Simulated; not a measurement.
# Pr4Cu4S8, PBE: a self-consistent calculation at fixed positions

Program: an electronic-structure code (development build), plane waves with its own PAW datasets. The cell is strained, with displaced atoms. It was generated, and needn't be a real material.

## Input

Lengths are in Å, energies in eV and positions fractional. Keys for the starting density, mixing and convergence are left out.

```yaml
crystal:
  lattice:
    - [6.486333, 0.081433, 0.033553]
    - [0.089725, 7.249859, 0.03084]
    - [-0.991269, 0.0161, 6.855184]
  atoms:
    - { symbol: Pr, position: [0.831575, 0.031417, 0.220962] }
    - { symbol: Pr, position: [0.182357, 0.548972, 0.300377] }
    - { symbol: Pr, position: [0.156905, 0.951965, 0.798052] }
    - { symbol: Pr, position: [0.81484, 0.443142, 0.703871] }
    - { symbol: Cu, position: [0.423651, 0.156897, 0.42551] }
    - { symbol: Cu, position: [0.592419, 0.64711, 0.062205] }
    - { symbol: Cu, position: [0.582323, 0.84697, 0.542157] }
    - { symbol: Cu, position: [0.424602, 0.370673, 0.937125] }
    - { symbol: S, position: [0.414021, 0.616624, 0.723796] }
    - { symbol: S, position: [0.592145, 0.113062, 0.826157] }
    - { symbol: S, position: [0.585005, 0.384556, 0.287274] }
    - { symbol: S, position: [0.394115, 0.881148, 0.228641] }
    - { symbol: S, position: [0.071537, 0.235, 0.504542] }
    - { symbol: S, position: [0.919514, 0.721769, 0.001904] }
    - { symbol: S, position: [0.925843, 0.787707, 0.497681] }
    - { symbol: S, position: [0.055792, 0.278339, 0.982315] }
kpoints:
  mp_grid: { grid: [3, 3, 3], shift: [0.0, 0.5, 0.0] }
magnetization:
  spin_polarized: false
scf:
  occupations: { method: fermi_dirac }
  lower_state_search: "off"
hamiltonian:
  pseudopotentials: { kind: paw }
  xc: pbe
basis:
  ecutwfc: 420
```

## Result

- Free energy: -61474.2719 eV per cell, -3842.1420 eV per atom (its zero depends on the PAW datasets)
- Energy extrapolated to zero smearing: -61473.2999 eV per cell
- Valence electrons: 176
- k-points at the start of the run: 14
- Spin: not polarised

Electrons near each atom are the smooth valence density's integral over a sphere (radii in Å: Pr 1.40, Cu 1.40, S 1.32). The spheres may overlap, only waves up to 11 Å⁻¹ are summed, and the values aren't ionic charges.

| Atom | Electrons |
|---|---|
| Pr 1 | 10.45 |
| Pr 2 | 10.40 |
| Pr 3 | 10.42 |
| Pr 4 | 10.44 |
| Cu 5 | 18.55 |
| Cu 6 | 18.60 |
| Cu 7 | 18.56 |
| Cu 8 | 18.64 |
| S 9 | 5.40 |
| S 10 | 5.30 |
| S 11 | 5.42 |
| S 12 | 5.38 |
| S 13 | 5.47 |
| S 14 | 5.49 |
| S 15 | 5.53 |
| S 16 | 5.45 |

Long-wave Fourier components of the smooth valence density, as its integral over the cell times exp(-iG·r), in electrons:

| h k l | d, Å | Re | Im |
|---|---|---|---|
| 0 1 0 | 7.248 | -2.61 | 1.65 |
| 0 0 1 | 6.860 | -0.42 | -3.40 |
| 1 0 0 | 6.423 | -41.1 | 3.14 |
| 1 0 -1 | 5.049 | 0.32 | -2.49 |
| 0 1 1 | 5.003 | -26.7 | -2.81 |
| 0 1 -1 | 4.962 | -30.2 | 3.31 |
| 1 1 0 | 4.870 | -13.8 | 1.07 |
| 1 -1 0 | 4.747 | 22.9 | 0.62 |
| 1 0 1 | 4.395 | -0.01 | 4.17 |
| 1 1 -1 | 4.171 | 16.9 | -5.50 |
| 1 -1 -1 | 4.116 | 18.9 | -2.79 |
| 1 1 1 | 3.797 | 42.9 | 3.78 |
| 1 -1 1 | 3.721 | 39.2 | -1.91 |
| 0 2 0 | 3.624 | -4.85 | 3.69 |

This state isn't known to be the ground state.
